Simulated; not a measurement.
# Pd2FeSnS4, r2SCAN: a self-consistent calculation at fixed positions

Program: an electronic-structure code (development build), plane waves with its own PAW datasets. The cell is a known structure type with other elements put in, at an estimated volume. It was generated, and needn't be a real material.

## Input

Lengths are in Å, energies in eV and positions fractional. Keys for the starting density, mixing and convergence are left out.

```yaml
crystal:
  lattice:
    - [0.0, 5.41175875, 0.0]
    - [5.41175875, 0.0, 0.0]
    - [2.70587937, 2.70587937, -5.32585847]
  atoms:
    - { symbol: Pd, position: [0.75, 0.25, 0.5] }
    - { symbol: Pd, position: [0.25, 0.75, 0.5] }
    - { symbol: Fe, position: [0.0, 0.0, 0.0] }
    - { symbol: Sn, position: [0.5, 0.5, 0.0] }
    - { symbol: S, position: [0.62593, 0.62593, 0.25976] }
    - { symbol: S, position: [0.37407, 0.88569, 0.74024] }
    - { symbol: S, position: [0.11431, 0.11431, 0.25976] }
    - { symbol: S, position: [0.88569, 0.37407, 0.74024] }
kpoints:
  mp_grid: { grid: [4, 4, 4], shift: [0.0, 0.0, 0.0] }
magnetization:
  spin_polarized: false
scf:
  occupations: { method: fermi_dirac }
  lower_state_search: "off"
hamiltonian:
  pseudopotentials: { kind: paw }
  xc: r2scan
basis:
  ecutwfc: 500
```

## Result

- Free energy: -28119.7457 eV per cell, -3514.9682 eV per atom (its zero depends on the PAW datasets)
- Energy extrapolated to zero smearing: -28119.6191 eV per cell
- Valence electrons: 90
- k-points at the start of the run: 13
- Spin: not polarised

Electrons near each atom are the smooth valence density's integral over a sphere (radii in Å: Pd 1.40, Fe 1.40, Sn 1.40, S 1.32). The spheres may overlap, only waves up to 11 Å⁻¹ are summed, and the values aren't ionic charges.

| Atom | Electrons |
|---|---|
| Pd 1 | 17.62 |
| Pd 2 | 17.62 |
| Fe 3 | 15.61 |
| Sn 4 | 12.43 |
| S 5 | 5.60 |
| S 6 | 5.60 |
| S 7 | 5.60 |
| S 8 | 5.60 |

Long-wave Fourier components of the smooth valence density, as its integral over the cell times exp(-iG·r), in electrons:

| h k l | d, Å | Re | Im |
|---|---|---|---|
| 0 0 1 | 5.326 | -6.63 | 0.00 |
| 0 1 1 | 4.825 | 3.40 | 0.00 |
| 1 0 1 | 4.825 | 3.40 | 0.00 |
| 0 1 0 | 4.825 | 3.40 | 0.00 |
| 1 0 0 | 4.825 | 3.40 | 0.00 |
| 1 1 1 | 3.827 | -4.86 | 0.00 |
| 1 -1 0 | 3.827 | -4.86 | 0.00 |
| 1 1 0 | 3.108 | 43.9 | -11.0 |
| 1 1 2 | 3.108 | 43.9 | 11.0 |
| 1 -1 1 | 3.108 | 43.9 | -11.0 |
| 1 -1 -1 | 3.108 | 43.9 | 11.0 |
| 0 1 2 | 2.969 | 3.05 | 0.00 |
| 0 1 -1 | 2.969 | 3.05 | 0.00 |
| 1 0 2 | 2.969 | 3.05 | 0.00 |

This state isn't known to be the ground state.
